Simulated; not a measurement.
# ScB12, a composed functional: a self-consistent calculation at fixed positions

Program: an electronic-structure code (development build), plane waves with its own PAW datasets. The cell is strained, with displaced atoms. It was generated, and needn't be a real material.

## Input

Lengths are in Å, energies in eV and positions fractional. Keys for the starting density, mixing and convergence are left out.

```yaml
crystal:
  lattice:
    - [-0.030273, 3.710826, 3.70371]
    - [3.734855, -0.05771, 3.731148]
    - [3.700401, 3.703809, -0.023256]
  atoms:
    - { symbol: Sc, position: [0.0061, 0.961495, 0.024023] }
    - { symbol: B, position: [0.779157, 0.535777, 0.491285] }
    - { symbol: B, position: [0.79589, 0.518508, 0.154345] }
    - { symbol: B, position: [0.517487, 0.819759, 0.156273] }
    - { symbol: B, position: [0.497418, 0.839912, 0.492062] }
    - { symbol: B, position: [0.149453, 0.494803, 0.514386] }
    - { symbol: B, position: [0.519075, 0.168659, 0.509303] }
    - { symbol: B, position: [0.494436, 0.159915, 0.840161] }
    - { symbol: B, position: [0.152306, 0.502467, 0.830473] }
    - { symbol: B, position: [0.130734, 0.854891, 0.497458] }
    - { symbol: B, position: [0.48808, 0.488471, 0.851714] }
    - { symbol: B, position: [0.490579, 0.48035, 0.159855] }
    - { symbol: B, position: [0.836684, 0.149607, 0.51559] }
kpoints:
  mp_grid: { grid: [4, 4, 4], shift: [0.5, 0.5, 0.5] }
magnetization:
  spin_polarized: false
scf:
  occupations: { method: fermi_dirac, width: 0.0256 }
  lower_state_search: "off"
hamiltonian:
  pseudopotentials: { kind: paw }
  xc: { exchange: { pbe: 0.71, rpw86: 0.29 }, correlation: pbe }
basis:
  ecutwfc: 420
```

## Result

- Free energy: -4021.9701 eV per cell, -309.3823 eV per atom (its zero depends on the PAW datasets)
- Energy extrapolated to zero smearing: -4021.9677 eV per cell
- Valence electrons: 47
- k-points at the start of the run: 32
- Spin: not polarised

Electrons near each atom are the smooth valence density's integral over a sphere (radii in Å: Sc 1.40, B 1.15). The spheres may overlap, only waves up to 11 Å⁻¹ are summed, and the values aren't ionic charges.

| Atom | Electrons |
|---|---|
| Sc 1 | 9.55 |
| B 2 | 3.54 |
| B 3 | 3.60 |
| B 4 | 3.54 |
| B 5 | 3.45 |
| B 6 | 3.27 |
| B 7 | 3.54 |
| B 8 | 3.52 |
| B 9 | 3.40 |
| B 10 | 3.40 |
| B 11 | 3.55 |
| B 12 | 3.55 |
| B 13 | 3.57 |

Long-wave Fourier components of the smooth valence density, as its integral over the cell times exp(-iG·r), in electrons:

| h k l | d, Å | Re | Im |
|---|---|---|---|
| 0 1 0 | 4.356 | 2.07 | 2.28 |
| 1 0 0 | 4.314 | 1.52 | 0.73 |
| 0 0 1 | 4.303 | 2.36 | -0.94 |
| 1 1 1 | 4.267 | 1.60 | -0.13 |
| 1 0 1 | 3.736 | 6.98 | -1.31 |
| 0 1 1 | 3.732 | 6.86 | 0.62 |
| 1 1 0 | 3.729 | 7.15 | 2.10 |
| 1 -1 0 | 2.663 | 3.36 | -2.05 |
| 0 1 -1 | 2.657 | 0.90 | 1.88 |
| 1 2 1 | 2.639 | 1.30 | 1.46 |
| 1 0 -1 | 2.637 | 1.60 | -0.15 |
| 2 1 1 | 2.621 | 2.10 | -1.05 |
| 1 1 2 | 2.618 | 2.86 | -0.94 |
| 1 -1 1 | 2.272 | 6.16 | -2.55 |

This state isn't known to be the ground state.
